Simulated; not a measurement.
# Mn2Ca2Ge2, r2SCAN: a self-consistent calculation at fixed positions

Program: an electronic-structure code (development build), plane waves with its own PAW datasets. The cell is a slab in vacuum. It was generated, and needn't be a real material.

## Input

Lengths are in Å, energies in eV and positions fractional. Keys for the starting density, mixing and convergence are left out.

```yaml
crystal:
  lattice:
    - [4.269873, 0.0, 0.0]
    - [0.011231, -4.397182, 0.0]
    - [0.0, 0.0, 22.8777172]
  atoms:
    - { symbol: Mn, position: [0.00112, 0.993361, 0.37200079] }
    - { symbol: Mn, position: [0.512973, 0.494578, 0.37154057] }
    - { symbol: Ca, position: [0.023322, 0.482221, 0.58817625] }
    - { symbol: Ca, position: [0.52006, 0.965787, 0.48430837] }
    - { symbol: Ge, position: [0.00524, 0.480053, 0.44462829] }
    - { symbol: Ge, position: [0.525169, 0.958498, 0.62845943] }
kpoints:
  mp_grid: { grid: [4, 4, 1], shift: [0.5, 0.0, 0.0] }
magnetization:
  spin_polarized: false
scf:
  occupations: { method: fermi_dirac }
  lower_state_search: "off"
hamiltonian:
  pseudopotentials: { kind: paw }
  xc: r2scan
efield:
  axis: 3
  dipole_correction: true
  amplitude: -0.081
basis:
  ecutwfc: 500
```

## Result

- Free energy: -20049.9032 eV per cell, -3341.6505 eV per atom (its zero depends on the PAW datasets)
- Energy extrapolated to zero smearing: -20049.6964 eV per cell
- Valence electrons: 78
- k-points at the start of the run: 8
- Spin: not polarised

Electrons near each atom are the smooth valence density's integral over a sphere (radii in Å: Mn 1.40, Ca 1.40, Ge 1.40). The spheres may overlap, only waves up to 11 Å⁻¹ are summed, and the values aren't ionic charges.

| Atom | Electrons |
|---|---|
| Mn 1 | 13.90 |
| Mn 2 | 13.92 |
| Ca 3 | 8.33 |
| Ca 4 | 8.38 |
| Ge 5 | 12.88 |
| Ge 6 | 12.61 |

Long-wave Fourier components of the smooth valence density, as the integral over the cell of the density times exp(-iG·r), in electrons:

| h k l | d, Å | Re | Im |
|---|---|---|---|
| 0 0 1 | 22.878 | -61.4 | -11.9 |
| 0 0 2 | 11.439 | 22.1 | 17.7 |
| 0 0 3 | 7.626 | 16.6 | -15.2 |
| 0 0 4 | 5.719 | -34.2 | 7.95 |
| 0 0 5 | 4.575 | 25.8 | -2.01 |
| 0 1 0 | 4.397 | -0.35 | 2.38 |
| 0 1 1 | 4.318 | 0.07 | 5.87 |
| 0 1 -1 | 4.318 | 4.06 | -9.11 |
| 1 0 0 | 4.270 | -0.04 | 2.25 |
| 1 0 1 | 4.197 | -1.96 | -9.29 |
| 1 0 -1 | 4.197 | -1.68 | 6.16 |
| 0 1 2 | 4.104 | -2.70 | -10.6 |
| 0 1 -2 | 4.104 | -8.16 | 10.4 |
| 1 0 2 | 4.000 | 5.52 | 10.9 |

This state isn't known to be the ground state. Spin polarisation was switched off, and a magnetic state may lie much lower.
